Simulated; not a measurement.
# NBiSr3, PBE: a self-consistent calculation at fixed positions

Program: an electronic-structure code (development build), plane waves with its own PAW datasets. The cell is a known structure type with other elements put in, then strained and with its atoms displaced. It was generated, and needn't be a real material.

## Input

Lengths are in Å, energies in eV and positions fractional. Keys for the starting density, mixing and convergence are left out.

```yaml
crystal:
  lattice:
    - [5.206023, -0.009691, -0.001702]
    - [-0.009691, 5.206435, 0.006479]
    - [-0.001702, 0.006479, 5.233177]
  atoms:
    - { symbol: "N", position: [0.52258, 0.511973, 0.514466] }
    - { symbol: Bi, position: [0.942951, 0.032073, 0.032197] }
    - { symbol: Sr, position: [0.983764, 0.474867, 0.54898] }
    - { symbol: Sr, position: [0.459137, 0.960306, 0.498129] }
    - { symbol: Sr, position: [0.514361, 0.488002, 0.964895] }
kpoints:
  mp_grid: { grid: [4, 4, 4], shift: [0.5, 0.0, 0.0] }
magnetization:
  spin_polarized: false
scf:
  occupations: { method: fermi_dirac }
  lower_state_search: "off"
hamiltonian:
  pseudopotentials: { kind: paw }
  xc: pbe
basis:
  ecutwfc: 420
```

## Result

- Free energy: -23416.8997 eV per cell, -4683.3799 eV per atom (its zero depends on the PAW datasets)
- Energy extrapolated to zero smearing: -23416.8988 eV per cell
- Valence electrons: 50
- k-points at the start of the run: 32
- Spin: not polarised

Electrons near each atom are the smooth valence density's integral over a sphere (radii in Å: N 1.02, Bi 1.40, Sr 1.40). The spheres may overlap, only waves up to 11 Å⁻¹ are summed, and the values aren't ionic charges.

| Atom | Electrons |
|---|---|
| N 1 | 4.74 |
| Bi 2 | 12.97 |
| Sr 3 | 8.13 |
| Sr 4 | 8.14 |
| Sr 5 | 8.16 |

Long-wave Fourier components of the smooth valence density, as its integral over the cell times exp(-iG·r), in electrons:

| h k l | d, Å | Re | Im |
|---|---|---|---|
| 0 0 1 | 5.233 | -0.12 | 1.76 |
| 0 1 0 | 5.206 | -0.42 | -1.96 |
| 1 0 0 | 5.206 | -0.57 | 4.46 |
| 0 1 1 | 3.696 | 7.71 | -8.51 |
| 1 0 -1 | 3.692 | 7.27 | 5.80 |
| 1 0 1 | 3.690 | 7.90 | 2.49 |
| 1 -1 0 | 3.688 | 6.60 | 4.19 |
| 0 1 -1 | 3.686 | 7.75 | 2.12 |
| 1 1 0 | 3.675 | 8.84 | -3.72 |
| 1 -1 -1 | 3.018 | 15.7 | 4.77 |
| 1 -1 1 | 3.012 | 17.5 | 2.01 |
| 1 1 1 | 3.009 | 17.8 | 3.76 |
| 1 1 -1 | 3.005 | 16.4 | 6.84 |
| 0 0 2 | 2.617 | 19.7 | -3.76 |

This state isn't known to be the ground state.
